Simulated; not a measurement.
# Si2Na2As4K4, r2SCAN: a self-consistent calculation at fixed positions

Program: an electronic-structure code (development build), plane waves with its own PAW datasets. The cell is disordered. It was generated, and needn't be a real material.

## Input

Lengths are in Å, energies in eV and positions fractional. Keys for the starting density, mixing and convergence are left out.

```yaml
crystal:
  lattice:
    - [7.502592, 2.112872, 0.967702]
    - [-0.618166, 6.720102, -0.490247]
    - [1.676541, 0.466626, 6.639524]
  atoms:
    - { symbol: Si, position: [0.996804, 0.539166, 0.4014] }
    - { symbol: Si, position: [0.711319, 0.911502, 0.547817] }
    - { symbol: Na, position: [0.56383, 0.935451, 0.15458] }
    - { symbol: Na, position: [0.896852, 0.259406, 0.710093] }
    - { symbol: As, position: [0.249026, 0.870445, 0.073891] }
    - { symbol: As, position: [0.040735, 0.848607, 0.563804] }
    - { symbol: As, position: [0.674117, 0.649391, 0.802512] }
    - { symbol: As, position: [0.256611, 0.249906, 0.205358] }
    - { symbol: K, position: [0.427217, 0.643524, 0.547649] }
    - { symbol: K, position: [0.812769, 0.240032, 0.262878] }
    - { symbol: K, position: [0.32259, 0.170733, 0.735924] }
    - { symbol: K, position: [0.989775, 0.636269, 0.967784] }
kpoints:
  mp_grid: { grid: [3, 3, 3], shift: [0.5, 0.5, 0.5] }
magnetization:
  spin_polarized: false
scf:
  occupations: { method: fermi_dirac }
  lower_state_search: "off"
hamiltonian:
  pseudopotentials: { kind: paw }
  xc: r2scan
basis:
  ecutwfc: 500
```

## Result

- Free energy: -29882.6630 eV per cell, -2490.2219 eV per atom (its zero depends on the PAW datasets)
- Energy extrapolated to zero smearing: -29882.5960 eV per cell
- Valence electrons: 122
- k-points at the start of the run: 14
- Spin: not polarised

Electrons near each atom are the smooth valence density's integral over a sphere (radii in Å: Si 1.40, Na 1.40, As 1.40, K 1.40). The spheres may overlap, only waves up to 11 Å⁻¹ are summed, and the values aren't ionic charges.

| Atom | Electrons |
|---|---|
| Si 1 | 3.13 |
| Si 2 | 3.12 |
| Na 3 | 8.33 |
| Na 4 | 8.33 |
| As 5 | 13.85 |
| As 6 | 14.00 |
| As 7 | 14.01 |
| As 8 | 13.97 |
| K 9 | 7.89 |
| K 10 | 7.89 |
| K 11 | 7.90 |
| K 12 | 7.94 |

Long-wave Fourier components of the smooth valence density, as its integral over the cell times exp(-iG·r), in electrons:

| h k l | d, Å | Re | Im |
|---|---|---|---|
| 1 0 0 | 7.156 | 8.29 | -10.2 |
| 0 1 0 | 6.636 | 10.4 | 13.5 |
| 0 0 1 | 6.345 | 4.00 | 2.99 |
| 1 0 1 | 6.020 | -25.7 | -4.01 |
| 1 1 0 | 5.418 | -6.56 | -16.5 |
| 0 1 -1 | 4.824 | 17.2 | 13.3 |
| 1 1 1 | 4.627 | -9.95 | -5.52 |
| 1 -1 0 | 4.454 | 3.81 | -11.2 |
| 0 1 1 | 4.380 | -12.8 | -9.74 |
| 1 -1 1 | 4.307 | -2.65 | 6.68 |
| 1 0 -1 | 4.044 | 8.66 | -10.3 |
| 2 0 1 | 3.796 | -19.9 | 6.72 |
| 1 1 -1 | 3.750 | -24.7 | -15.8 |
| 2 0 0 | 3.578 | -10.3 | 1.12 |

This state isn't known to be the ground state.
